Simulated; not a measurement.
# MnAuSb, BLYP: a self-consistent calculation at fixed positions

Program: an electronic-structure code (development build), plane waves with its own PAW datasets. The cell is strained, with displaced atoms. It was generated, and needn't be a real material.

## Input

Lengths are in Å, energies in eV and positions fractional. Keys for the starting density, mixing and convergence are left out.

```yaml
crystal:
  lattice:
    - [-0.08504, 3.318725, 3.269908]
    - [3.154561, -0.040016, 3.224885]
    - [3.190327, 3.309467, -0.075782]
  atoms:
    - { symbol: Mn, position: [0.498478, 0.501591, 0.487616] }
    - { symbol: Au, position: [0.244929, 0.279727, 0.239235] }
    - { symbol: Sb, position: [0.00539, 0.004232, 0.99267] }
kpoints:
  mp_grid: { grid: [5, 5, 5], shift: [0.0, 0.5, 0.5] }
magnetization:
  spin_polarized: false
scf:
  occupations: { method: fermi_dirac, width: 0.0389 }
  lower_state_search: "off"
hamiltonian:
  pseudopotentials: { kind: paw }
  xc: blyp
basis:
  ecutwfc: 420
```

## Result

- Free energy: -23580.8660 eV per cell, -7860.2887 eV per atom (its zero depends on the PAW datasets)
- Energy extrapolated to zero smearing: -23580.8324 eV per cell
- Valence electrons: 49
- k-points at the start of the run: 63
- Spin: not polarised

Electrons near each atom are the smooth valence density's integral over a sphere (radii in Å: Mn 1.40, Au 1.40, Sb 1.40). The spheres may overlap, only waves up to 11 Å⁻¹ are summed, and the values aren't ionic charges.

| Atom | Electrons |
|---|---|
| Mn 1 | 14.03 |
| Au 2 | 17.93 |
| Sb 3 | 13.04 |

Long-wave Fourier components of the smooth valence density, as its integral over the cell times exp(-iG·r), in electrons:

| h k l | d, Å | Re | Im |
|---|---|---|---|
| 1 0 0 | 3.839 | -0.82 | -14.5 |
| 0 0 1 | 3.824 | -0.29 | -14.4 |
| 0 1 0 | 3.766 | -3.85 | -13.8 |
| 1 1 1 | 3.706 | -0.08 | 12.6 |
| 1 0 1 | 3.334 | 7.91 | -0.17 |
| 1 1 0 | 3.284 | 7.98 | 1.38 |
| 0 1 1 | 3.213 | 7.83 | 2.40 |
| 0 1 -1 | 2.351 | 24.4 | -3.54 |
| 1 0 -1 | 2.341 | 24.6 | -1.47 |
| 1 -1 0 | 2.331 | 24.3 | 2.06 |
| 2 1 1 | 2.328 | 24.4 | -0.05 |
| 1 1 2 | 2.296 | 24.0 | 1.39 |
| 1 2 1 | 2.255 | 23.3 | -1.99 |
| 2 0 1 | 2.011 | -2.62 | 6.08 |

This state isn't known to be the ground state.
